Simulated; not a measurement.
# Pb4F4Cl4, PBE: a self-consistent calculation at fixed positions

Program: an electronic-structure code (development build), plane waves with its own PAW datasets. The cell is a slab in vacuum. It was generated, and needn't be a real material.

## Input

Lengths are in Å, energies in eV and positions fractional. Keys for the starting density, mixing and convergence are left out.

```yaml
crystal:
  lattice:
    - [7.450719, 0.0, 0.0]
    - [0.012685, 3.997775, 0.0]
    - [0.0, 0.0, 16.754726]
  atoms:
    - { symbol: Pb, position: [0.205995, 0.987489, 0.056793] }
    - { symbol: Pb, position: [0.240568, 0.95929, 0.302965] }
    - { symbol: Pb, position: [0.815527, 0.476387, 0.179762] }
    - { symbol: Pb, position: [0.848491, 0.4363, 0.430203] }
    - { symbol: F, position: [0.02392, 0.002447, 0.181824] }
    - { symbol: F, position: [0.047096, 0.97083, 0.425616] }
    - { symbol: F, position: [0.008033, 0.484101, 0.062438] }
    - { symbol: F, position: [0.037756, 0.485614, 0.2995] }
    - { symbol: Cl, position: [0.646116, 0.999991, 0.065887] }
    - { symbol: Cl, position: [0.676129, 0.963595, 0.310314] }
    - { symbol: Cl, position: [0.364846, 0.485089, 0.188208] }
    - { symbol: Cl, position: [0.403573, 0.456571, 0.4217] }
kpoints:
  mp_grid: { grid: [3, 5, 1], shift: [0.0, 0.0, 0.0] }
magnetization:
  spin_polarized: false
scf:
  occupations: { method: fermi_dirac }
  lower_state_search: "off"
hamiltonian:
  pseudopotentials: { kind: paw }
  xc: pbe
basis:
  ecutwfc: 420
```

## Result

- Free energy: -55185.3951 eV per cell, -4598.7829 eV per atom (its zero depends on the PAW datasets)
- Energy extrapolated to zero smearing: -55185.3950 eV per cell
- Valence electrons: 112
- k-points at the start of the run: 8
- Spin: not polarised

Electrons near each atom are the smooth valence density's integral over a sphere (radii in Å: Pb 1.40, F 0.96, Cl 1.28). The spheres may overlap, only waves up to 11 Å⁻¹ are summed, and the values aren't ionic charges.

| Atom | Electrons |
|---|---|
| Pb 1 | 11.68 |
| Pb 2 | 11.77 |
| Pb 3 | 11.74 |
| Pb 4 | 11.68 |
| F 5 | 6.67 |
| F 6 | 6.65 |
| F 7 | 6.65 |
| F 8 | 6.67 |
| Cl 9 | 6.16 |
| Cl 10 | 6.17 |
| Cl 11 | 6.19 |
| Cl 12 | 6.16 |

Long-wave Fourier components of the smooth valence density, as its integral over the cell times exp(-iG·r), in electrons:

| h k l | d, Å | Re | Im |
|---|---|---|---|
| 0 0 1 | 16.755 | 3.03 | -73.3 |
| 0 0 2 | 8.377 | -2.80 | -0.45 |
| 1 0 0 | 7.451 | 26.3 | -5.38 |
| 1 0 1 | 6.808 | -3.14 | -21.7 |
| 1 0 -1 | 6.808 | 3.99 | 11.3 |
| 0 0 3 | 5.585 | 2.77 | -25.3 |
| 1 0 2 | 5.567 | 3.19 | -0.17 |
| 1 0 -2 | 5.567 | -0.36 | 2.46 |
| 1 0 3 | 4.469 | -0.54 | -22.5 |
| 1 0 -3 | 4.469 | -4.93 | -6.41 |
| 0 0 4 | 4.189 | -2.55 | -0.32 |
| 0 1 0 | 3.998 | 0.53 | -2.70 |
| 0 1 1 | 3.889 | 7.01 | 2.08 |
| 0 1 -1 | 3.889 | 8.31 | 1.30 |

This state isn't known to be the ground state.
